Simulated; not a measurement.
# SeBi2O2, r2SCAN with spin-orbit coupling: a self-consistent calculation at fixed positions

Program: an electronic-structure code (development build), plane waves with its own PAW datasets. The cell is strained, with displaced atoms. It was generated, and needn't be a real material.

## Input

Lengths are in Å, energies in eV and positions fractional. Keys for the starting density, mixing and convergence are left out.

```yaml
crystal:
  lattice:
    - [0.106754, 3.932248, 0.132593]
    - [3.902411, 0.106754, -0.011465]
    - [2.022575, 1.811412, -5.915791]
  atoms:
    - { symbol: Se, position: [0.999005, 0.030145, 0.977405] }
    - { symbol: Bi, position: [0.326256, 0.321165, 0.308605] }
    - { symbol: Bi, position: [0.641669, 0.634917, 0.719838] }
    - { symbol: O, position: [0.500405, 0.025036, 0.984639] }
    - { symbol: O, position: [0.009474, 0.512949, 0.976856] }
kpoints:
  mp_grid: { grid: [5, 5, 3], shift: [0.0, 0.0, 0.5] }
magnetization:
  noncollinear: true
  spin_orbit: true
scf:
  occupations: { method: fermi_dirac }
hamiltonian:
  pseudopotentials: { kind: paw_fr }
  xc: r2scan
basis:
  ecutwfc: 500
```

## Result

- Free energy: -31360.5171 eV per cell, -6272.1034 eV per atom (its zero depends on the PAW datasets)
- Energy extrapolated to zero smearing: -31360.4858 eV per cell
- Valence electrons: 58
- k-points at the start of the run: 38
- Spin: spinor wavefunctions, with every site's spin moment under 0.01 μB

Electrons near each atom are the smooth valence density's integral over a sphere (radii in Å: Se 1.40, Bi 1.40, O 0.95). The spheres may overlap, only waves up to 11 Å⁻¹ are summed, and the values aren't ionic charges.

| Atom | Electrons |
|---|---|
| Se 1 | 15.65 |
| Bi 2 | 12.73 |
| Bi 3 | 12.75 |
| O 4 | 5.73 |
| O 5 | 5.76 |

Long-wave Fourier components of the smooth valence density, as the integral over the cell of the density times exp(-iG·r), in electrons:

| h k l | d, Å | Re | Im |
|---|---|---|---|
| 0 0 1 | 5.966 | 18.2 | 3.89 |
| 1 0 0 | 3.803 | 1.68 | -1.30 |
| 0 1 1 | 3.715 | -0.26 | -1.73 |
| 0 1 0 | 3.696 | 1.45 | -4.09 |
| 1 0 1 | 3.651 | -0.41 | 1.61 |
| 0 0 2 | 2.983 | 5.58 | 7.42 |
| 1 0 -1 | 2.893 | 24.5 | 0.85 |
| 1 1 1 | 2.843 | 16.5 | 2.03 |
| 0 1 2 | 2.796 | 23.5 | -0.28 |
| 0 1 -1 | 2.772 | 22.9 | -0.31 |
| 1 0 2 | 2.701 | 22.2 | 2.03 |
| 1 -1 0 | 2.692 | 15.6 | 0.71 |
| 1 1 0 | 2.611 | -3.38 | -1.86 |
| 1 1 2 | 2.525 | -0.21 | 0.15 |

This state isn't known to be the ground state.
